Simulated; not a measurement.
# Se2O4Yb4, PBE: a self-consistent calculation at fixed positions

Program: an electronic-structure code (development build), plane waves with its own PAW datasets. The cell is strained, with displaced atoms. It was generated, and needn't be a real material.

## Input

Lengths are in Å, energies in eV and positions fractional. Keys for the starting density, mixing and convergence are left out.

```yaml
crystal:
  lattice:
    - [5.740385, 3.506372, 0.007963]
    - [-1.780395, 3.275893, 0.000719]
    - [0.006449, 0.005202, 6.978878]
  atoms:
    - { symbol: Se, position: [0.993577, 0.000661, 0.002896] }
    - { symbol: Se, position: [0.499994, 0.514058, 0.993253] }
    - { symbol: O, position: [0.169511, 0.503602, 0.614673] }
    - { symbol: O, position: [0.657754, 0.996459, 0.61627] }
    - { symbol: O, position: [0.328144, 0.983007, 0.36888] }
    - { symbol: O, position: [0.82485, 0.516588, 0.374986] }
    - { symbol: Yb, position: [0.179098, 0.481604, 0.304291] }
    - { symbol: Yb, position: [0.667639, 0.000167, 0.291531] }
    - { symbol: Yb, position: [0.335452, 0.004499, 0.713361] }
    - { symbol: Yb, position: [0.829054, 0.509482, 0.696402] }
kpoints:
  mp_grid: { grid: [3, 5, 3], shift: [0.0, 0.0, 0.0] }
magnetization:
  spin_polarized: true
scf:
  occupations: { method: cold, width: 0.0179 }
hamiltonian:
  pseudopotentials: { kind: paw }
  xc: pbe
basis:
  ecutwfc: 420
```

## Result

- Free energy: -68403.1147 eV per cell, -6840.3115 eV per atom (its zero depends on the PAW datasets)
- Energy extrapolated to zero smearing: -68403.1145 eV per cell
- Valence electrons: 152
- k-points at the start of the run: 23
- Spin: collinear
- Total spin moment of the cell: about 3.3 μB

Electrons near each atom are the smooth valence density's integral over a sphere (radii in Å: Se 1.40, O 0.95, Yb 1.40). The spheres may overlap, only waves up to 11 Å⁻¹ are summed, and the values aren't ionic charges. The spin moments are the program's own, from other spheres that don't overlap.

| Atom | Electrons | Spin moment, μB |
|---|---|---|
| Se 1 | 15.01 | 0.12 |
| Se 2 | 15.06 | 0.12 |
| O 3 | 5.70 | 0.09 |
| O 4 | 5.70 | 0.09 |
| O 5 | 5.71 | 0.09 |
| O 6 | 5.70 | 0.09 |
| Yb 7 | 22.19 | 0.69 |
| Yb 8 | 22.12 | 0.66 |
| Yb 9 | 22.06 | 0.63 |
| Yb 10 | 22.09 | 0.64 |

Long-wave Fourier components of the smooth valence density, as its integral over the cell times exp(-iG·r), in electrons:

| h k l | d, Å | Re | Im |
|---|---|---|---|
| 0 0 1 | 6.979 | -12.2 | -0.11 |
| 1 0 0 | 6.718 | -2.64 | 0.13 |
| 1 0 1 | 4.846 | -0.97 | -0.24 |
| 1 0 -1 | 4.834 | -0.86 | 0.70 |
| 0 1 0 | 3.724 | 0.19 | 0.79 |
| 0 0 2 | 3.489 | -34.3 | 1.73 |
| 2 0 0 | 3.359 | -24.5 | 1.71 |
| 1 1 0 | 3.329 | -22.6 | -0.51 |
| 0 1 1 | 3.286 | 1.41 | -0.25 |
| 0 1 -1 | 3.285 | 5.09 | 1.33 |
| 1 -1 0 | 3.189 | -16.1 | 1.86 |
| 1 0 2 | 3.100 | 8.04 | -0.72 |
| 1 0 -2 | 3.094 | -1.64 | 3.03 |
| 2 0 1 | 3.029 | -2.80 | 4.81 |

This state isn't known to be the ground state.
